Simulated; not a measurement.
# In2Cd2Te4, PBE: a self-consistent calculation at fixed positions

Program: an electronic-structure code (development build), plane waves with its own PAW datasets. The cell is a known structure type with other elements put in, then strained and with its atoms displaced. It was generated, and needn't be a real material.

## Input

Lengths are in Å, energies in eV and positions fractional. Keys for the starting density, mixing and convergence are left out.

```yaml
crystal:
  lattice:
    - [0.013495, 6.554571, 0.058873]
    - [6.534162, 0.013495, -0.0684]
    - [3.338089, 3.228723, -6.06912]
  atoms:
    - { symbol: In, position: [0.471249, 0.46681, 0.051485] }
    - { symbol: In, position: [0.233501, 0.765668, 0.536206] }
    - { symbol: Cd, position: [0.990974, 0.972806, 0.987056] }
    - { symbol: Cd, position: [0.795417, 0.248297, 0.465676] }
    - { symbol: Te, position: [0.411009, 0.408796, 0.705033] }
    - { symbol: Te, position: [0.605495, 0.147993, 0.267498] }
    - { symbol: Te, position: [0.876281, 0.893097, 0.755425] }
    - { symbol: Te, position: [0.158206, 0.640757, 0.253437] }
kpoints:
  mp_grid: { grid: [3, 3, 3], shift: [0.5, 0.5, 0.0] }
magnetization:
  spin_polarized: false
scf:
  occupations: { method: fermi_dirac }
  lower_state_search: "off"
hamiltonian:
  pseudopotentials: { kind: paw }
  xc: pbe
basis:
  ecutwfc: 420
```

## Result

- Free energy: -55623.1877 eV per cell, -6952.8985 eV per atom (its zero depends on the PAW datasets)
- Energy extrapolated to zero smearing: -55623.1159 eV per cell
- Valence electrons: 130
- k-points at the start of the run: 14
- Spin: not polarised

Electrons near each atom are the smooth valence density's integral over a sphere (radii in Å: In 1.40, Cd 1.40, Te 1.40). The spheres may overlap, only waves up to 11 Å⁻¹ are summed, and the values aren't ionic charges.

| Atom | Electrons |
|---|---|
| In 1 | 11.67 |
| In 2 | 11.64 |
| Cd 3 | 18.83 |
| Cd 4 | 18.87 |
| Te 5 | 14.16 |
| Te 6 | 14.35 |
| Te 7 | 14.37 |
| Te 8 | 14.23 |

Long-wave Fourier components of the smooth valence density, as its integral over the cell times exp(-iG·r), in electrons:

| h k l | d, Å | Re | Im |
|---|---|---|---|
| 0 0 1 | 6.063 | -5.12 | -3.82 |
| 1 0 0 | 5.810 | 7.84 | 4.40 |
| 0 1 1 | 5.803 | 0.04 | 16.0 |
| 1 0 1 | 5.722 | 5.73 | 0.62 |
| 0 1 0 | 5.701 | 6.67 | -5.40 |
| 1 1 1 | 4.637 | -1.05 | 7.09 |
| 1 -1 0 | 4.617 | 1.31 | -0.09 |
| 1 -1 -1 | 3.723 | 46.1 | -47.1 |
| 1 1 2 | 3.687 | 38.3 | -40.7 |
| 1 1 0 | 3.679 | 55.7 | 45.0 |
| 1 -1 1 | 3.625 | 42.8 | 38.1 |
| 0 1 2 | 3.470 | 14.7 | 7.09 |
| 1 0 -1 | 3.468 | 5.41 | -9.46 |
| 1 0 2 | 3.413 | -0.35 | 16.9 |

This state isn't known to be the ground state.
